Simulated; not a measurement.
# PtCr3N, PBE0: a self-consistent calculation at fixed positions

Program: an electronic-structure code (development build), plane waves with its own PAW datasets. The cell is a known structure type with other elements put in, at an estimated volume. It was generated, and needn't be a real material.

## Input

Lengths are in Å, energies in eV and positions fractional. Keys for the starting density, mixing and convergence are left out.

```yaml
crystal:
  lattice:
    - [3.95740157, 0.0, 0.0]
    - [0.0, 3.95740157, 0.0]
    - [0.0, 0.0, 3.95740157]
  atoms:
    - { symbol: Pt, position: [0.0, 0.0, 0.0], spin: 0.0 }
    - { symbol: Cr, position: [0.0, 0.5, 0.5], spin: 3.0 }
    - { symbol: Cr, position: [0.5, 0.0, 0.5], spin: 3.0 }
    - { symbol: Cr, position: [0.5, 0.5, 0.0], spin: 3.0 }
    - { symbol: "N", position: [0.5, 0.5, 0.5], spin: 0.0 }
kpoints:
  mp_grid: { grid: [5, 5, 5], shift: [0, 0, 0] }
magnetization:
  spin_polarized: true
scf:
  occupations: { method: fermi_dirac, width: 0.0801 }
hamiltonian:
  pseudopotentials: { kind: paw }
  xc: pbe0
basis:
  ecutwfc: 420
```

## Result

- Free energy: -23039.3250 eV per cell, -4607.8650 eV per atom (its zero depends on the PAW datasets)
- Energy extrapolated to zero smearing: -23039.3226 eV per cell
- Valence electrons: 65
- k-points at the start of the run: 10
- Spin: collinear
- Total spin moment of the cell: about 3.2 μB

Electrons near each atom are the smooth valence density's integral over a sphere (radii in Å: Pt 1.40, Cr 1.40, N 1.02). The spheres may overlap, only waves up to 11 Å⁻¹ are summed, and the values aren't ionic charges. The spin moments are the program's own, from other spheres that don't overlap.

| Atom | Electrons | Spin moment, μB |
|---|---|---|
| Pt 1 | 17.12 | -0.06 |
| Cr 2 | 13.74 | -2.64 |
| Cr 3 | 13.71 | 2.64 |
| Cr 4 | 13.71 | 2.64 |
| N 5 | 5.29 | 0.00 |

Long-wave Fourier components of the smooth valence density, as its integral over the cell times exp(-iG·r), in electrons:

| h k l | d, Å | Re | Im |
|---|---|---|---|
| 0 0 1 | 3.957 | -1.56 | 0.00 |
| 0 1 0 | 3.957 | -1.56 | 0.00 |
| 1 0 0 | 3.957 | -1.50 | 0.00 |
| 0 1 1 | 2.798 | 4.44 | 0.00 |
| 0 1 -1 | 2.798 | 4.44 | 0.00 |
| 1 0 1 | 2.798 | 4.45 | 0.00 |
| 1 0 -1 | 2.798 | 4.45 | 0.00 |
| 1 1 0 | 2.798 | 4.45 | 0.00 |
| 1 -1 0 | 2.798 | 4.45 | 0.00 |
| 1 1 1 | 2.285 | 27.9 | 0.00 |
| 1 1 -1 | 2.285 | 27.9 | 0.00 |
| 1 -1 1 | 2.285 | 27.9 | 0.00 |
| 1 -1 -1 | 2.285 | 27.9 | 0.00 |
| 0 0 2 | 1.979 | 28.0 | 0.00 |

This state isn't known to be the ground state. A hybrid can settle in a wrong state on a partly filled d or f shell, so these values are doubtful.
